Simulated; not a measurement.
# Mg4Ru4Ge4, PBE: a self-consistent calculation at fixed positions

Program: an electronic-structure code (development build), plane waves with its own PAW datasets. The cell is a known structure type with other elements put in, then strained and with its atoms displaced. It was generated, and needn't be a real material.

## Input

Lengths are in Å, energies in eV and positions fractional. Keys for the starting density, mixing and convergence are left out.

```yaml
crystal:
  lattice:
    - [6.702207, 0.066801, 0.018093]
    - [0.042011, 4.272681, -0.096911]
    - [0.019402, -0.165245, 7.088616]
  atoms:
    - { symbol: Mg, position: [0.99342, 0.252315, 0.691812] }
    - { symbol: Mg, position: [0.501441, 0.742271, 0.183774] }
    - { symbol: Mg, position: [0.510831, 0.239738, 0.800503] }
    - { symbol: Mg, position: [0.00146, 0.732079, 0.30899] }
    - { symbol: Ru, position: [0.345093, 0.258998, 0.441675] }
    - { symbol: Ru, position: [0.151782, 0.750724, 0.949093] }
    - { symbol: Ru, position: [0.841573, 0.259714, 0.056451] }
    - { symbol: Ru, position: [0.655506, 0.743209, 0.548064] }
    - { symbol: Ge, position: [0.206581, 0.254663, 0.11695] }
    - { symbol: Ge, position: [0.285828, 0.745845, 0.621703] }
    - { symbol: Ge, position: [0.71214, 0.253897, 0.385204] }
    - { symbol: Ge, position: [0.795508, 0.756542, 0.887383] }
kpoints:
  mp_grid: { grid: [3, 4, 3], shift: [0.0, 0.0, 0.5] }
magnetization:
  spin_polarized: false
scf:
  occupations: { method: fermi_dirac }
  lower_state_search: "off"
hamiltonian:
  pseudopotentials: { kind: paw }
  xc: pbe
basis:
  ecutwfc: 420
```

## Result

- Free energy: -48393.0804 eV per cell, -4032.7567 eV per atom (its zero depends on the PAW datasets)
- Energy extrapolated to zero smearing: -48392.9791 eV per cell
- Valence electrons: 160
- k-points at the start of the run: 19
- Spin: not polarised

Electrons near each atom are the smooth valence density's integral over a sphere (radii in Å: Mg 1.40, Ru 1.40, Ge 1.40). The spheres may overlap, only waves up to 11 Å⁻¹ are summed, and the values aren't ionic charges.

| Atom | Electrons |
|---|---|
| Mg 1 | 8.94 |
| Mg 2 | 8.94 |
| Mg 3 | 8.96 |
| Mg 4 | 8.98 |
| Ru 5 | 15.29 |
| Ru 6 | 15.34 |
| Ru 7 | 15.34 |
| Ru 8 | 15.30 |
| Ge 9 | 13.31 |
| Ge 10 | 13.23 |
| Ge 11 | 13.33 |
| Ge 12 | 13.32 |

Long-wave Fourier components of the smooth valence density, as its integral over the cell times exp(-iG·r), in electrons:

| h k l | d, Å | Re | Im |
|---|---|---|---|
| 0 0 1 | 7.083 | 0.32 | -0.88 |
| 1 0 0 | 6.701 | 1.21 | 1.28 |
| 1 0 1 | 4.883 | 24.3 | 0.02 |
| 1 0 -1 | 4.853 | 24.8 | -0.26 |
| 0 1 0 | 4.269 | -3.30 | 0.00 |
| 0 1 -1 | 3.733 | 16.5 | -1.27 |
| 1 1 0 | 3.633 | 0.43 | 0.92 |
| 0 1 1 | 3.584 | -13.3 | 3.42 |
| 1 -1 0 | 3.568 | -1.75 | -0.34 |
| 0 0 2 | 3.542 | 16.6 | -0.69 |
| 2 0 0 | 3.351 | -22.0 | -0.99 |
| 1 1 -1 | 3.281 | 3.85 | -1.92 |
| 1 -1 1 | 3.241 | -3.69 | -1.28 |
| 1 1 1 | 3.187 | 1.79 | 1.24 |

This state isn't known to be the ground state.
